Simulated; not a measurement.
# Si4Pt4Th2, a composed functional: a self-consistent calculation at fixed positions

Program: an electronic-structure code (development build), plane waves with its own PAW datasets. The cell is disordered. It was generated, and needn't be a real material.

## Input

Lengths are in Å, energies in eV and positions fractional. Keys for the starting density, mixing and convergence are left out.

```yaml
crystal:
  lattice:
    - [4.930258, -0.38167, 0.046852]
    - [0.345986, 6.472214, -1.462374]
    - [-0.57798, -0.507457, 6.416081]
  atoms:
    - { symbol: Si, position: [0.548988, 0.574155, 0.657763] }
    - { symbol: Si, position: [0.481036, 0.942381, 0.905584] }
    - { symbol: Si, position: [0.235733, 0.653805, 0.931677] }
    - { symbol: Si, position: [0.807812, 0.506731, 0.944885] }
    - { symbol: Pt, position: [0.906814, 0.911062, 0.116154] }
    - { symbol: Pt, position: [0.899889, 0.060679, 0.780644] }
    - { symbol: Pt, position: [0.771585, 0.659284, 0.343341] }
    - { symbol: Pt, position: [0.814642, 0.294837, 0.423517] }
    - { symbol: Th, position: [0.287319, 0.341056, 0.160319] }
    - { symbol: Th, position: [0.361781, 0.002267, 0.482427] }
kpoints:
  mp_grid: { grid: [4, 3, 3], shift: [0.5, 0.5, 0.5] }
magnetization:
  spin_polarized: false
scf:
  occupations: { method: fermi_dirac }
  lower_state_search: "off"
hamiltonian:
  pseudopotentials: { kind: paw }
  xc:
    exchange: { pbe: { weight: 1.0, kappa: 1.3, mu: 0.1633 } }
    correlation: pbe
basis:
  ecutwfc: 420
```

## Result

- Free energy: -78531.8772 eV per cell, -7853.1877 eV per atom (its zero depends on the PAW datasets)
- Energy extrapolated to zero smearing: -78531.7676 eV per cell
- Valence electrons: 112
- k-points at the start of the run: 18
- Spin: not polarised

Electrons near each atom are the smooth valence density's integral over a sphere (radii in Å: Si 1.40, Pt 1.40, Th 1.40). The spheres may overlap, only waves up to 11 Å⁻¹ are summed, and the values aren't ionic charges.

| Atom | Electrons |
|---|---|
| Si 1 | 3.55 |
| Si 2 | 3.70 |
| Si 3 | 3.63 |
| Si 4 | 3.55 |
| Pt 5 | 17.18 |
| Pt 6 | 16.97 |
| Pt 7 | 17.08 |
| Pt 8 | 17.03 |
| Th 9 | 8.60 |
| Th 10 | 8.51 |

Long-wave Fourier components of the smooth valence density, as its integral over the cell times exp(-iG·r), in electrons:

| h k l | d, Å | Re | Im |
|---|---|---|---|
| 0 1 0 | 6.331 | 14.8 | -2.10 |
| 0 0 1 | 6.143 | -5.71 | -17.6 |
| 0 1 -1 | 5.278 | 3.15 | -5.22 |
| 1 0 0 | 4.926 | 21.8 | 32.3 |
| 1 0 -1 | 4.013 | -0.32 | -9.10 |
| 1 -1 0 | 3.985 | 17.0 | 2.00 |
| 0 1 1 | 3.863 | 16.9 | 21.0 |
| 1 1 0 | 3.797 | 8.98 | -1.47 |
| 1 0 1 | 3.692 | 15.7 | -11.3 |
| 1 1 -1 | 3.659 | 3.29 | 7.24 |
| 1 -1 1 | 3.546 | 2.81 | 1.63 |
| 0 2 -1 | 3.241 | -0.59 | -7.16 |
| 1 -1 -1 | 3.172 | 30.8 | 15.5 |
| 0 2 0 | 3.166 | 3.84 | 0.37 |

This state isn't known to be the ground state.
